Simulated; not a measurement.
# O3ClKYRh3Si, a composed functional: a self-consistent calculation at fixed positions

Program: an electronic-structure code (development build), plane waves with its own PAW datasets. The cell is a stack of two films. It was generated, and needn't be a real material.

## Input

Lengths are in Å, energies in eV and positions fractional. Keys for the starting density, mixing and convergence are left out.

```yaml
crystal:
  lattice:
    - [4.341963, -0.069873, 0.102746]
    - [0.250253, -4.396184, 0.00113]
    - [0.215219, 0.00659, 8.974052]
  atoms:
    - { symbol: O, position: [0.967884, 0.865243, 0.389598] }
    - { symbol: O, position: [0.900635, 0.326432, 0.154437] }
    - { symbol: O, position: [0.336739, 0.849664, 0.151326] }
    - { symbol: Cl, position: [0.783908, 0.689909, 0.093506] }
    - { symbol: K, position: [0.278224, 0.233811, 0.315084] }
    - { symbol: "Y", position: [0.680175, 0.310833, 0.876369] }
    - { symbol: Rh, position: [0.172176, 0.783266, 0.864722] }
    - { symbol: Rh, position: [0.159905, 0.305914, 0.62288] }
    - { symbol: Rh, position: [0.665572, 0.794059, 0.613287] }
    - { symbol: Si, position: [0.204174, 0.819201, 0.579544] }
kpoints:
  mp_grid: { grid: [4, 4, 2], shift: [0.0, 0.0, 0.0] }
magnetization:
  spin_polarized: false
scf:
  occupations: { method: methfessel_paxton, width: 0.0827 }
  lower_state_search: "off"
hamiltonian:
  pseudopotentials: { kind: paw }
  xc: { exchange: r2scan, correlation: pbe }
basis:
  ecutwfc: 500
```

## Result

- Free energy: -28067.3371 eV per cell, -2806.7337 eV per atom (its zero depends on the PAW datasets)
- Energy extrapolated to zero smearing: -28067.3363 eV per cell
- Valence electrons: 100
- k-points at the start of the run: 20
- Spin: not polarised

Electrons near each atom are the smooth valence density's integral over a sphere (radii in Å: O 0.95, Cl 1.28, K 1.40, Y 1.40, Rh 1.40, Si 1.40). The spheres may overlap, only waves up to 11 Å⁻¹ are summed, and the values aren't ionic charges.

| Atom | Electrons |
|---|---|
| O 1 | 5.50 |
| O 2 | 5.57 |
| O 3 | 5.42 |
| Cl 4 | 6.40 |
| K 5 | 8.14 |
| Y 6 | 8.72 |
| Rh 7 | 16.09 |
| Rh 8 | 16.41 |
| Rh 9 | 16.42 |
| Si 10 | 4.73 |

Long-wave Fourier components of the smooth valence density, as its integral over the cell times exp(-iG·r), in electrons:

| h k l | d, Å | Re | Im |
|---|---|---|---|
| 0 0 1 | 8.966 | -4.95 | 17.8 |
| 0 0 2 | 4.483 | -3.77 | -12.4 |
| 0 1 0 | 4.392 | 3.06 | 10.3 |
| 1 0 0 | 4.327 | 10.8 | -9.39 |
| 1 0 1 | 3.972 | 1.60 | 1.63 |
| 0 1 -1 | 3.948 | 2.79 | 7.16 |
| 0 1 1 | 3.940 | -10.9 | 2.05 |
| 1 0 -1 | 3.826 | -2.03 | 2.63 |
| 1 1 0 | 3.201 | -8.51 | -7.03 |
| 1 0 2 | 3.190 | 8.71 | 11.6 |
| 0 1 -2 | 3.141 | 1.39 | 1.57 |
| 0 1 2 | 3.133 | -1.78 | 10.7 |
| 1 1 1 | 3.047 | 20.9 | -1.52 |
| 1 0 -2 | 3.042 | -8.55 | 3.02 |

This state isn't known to be the ground state.
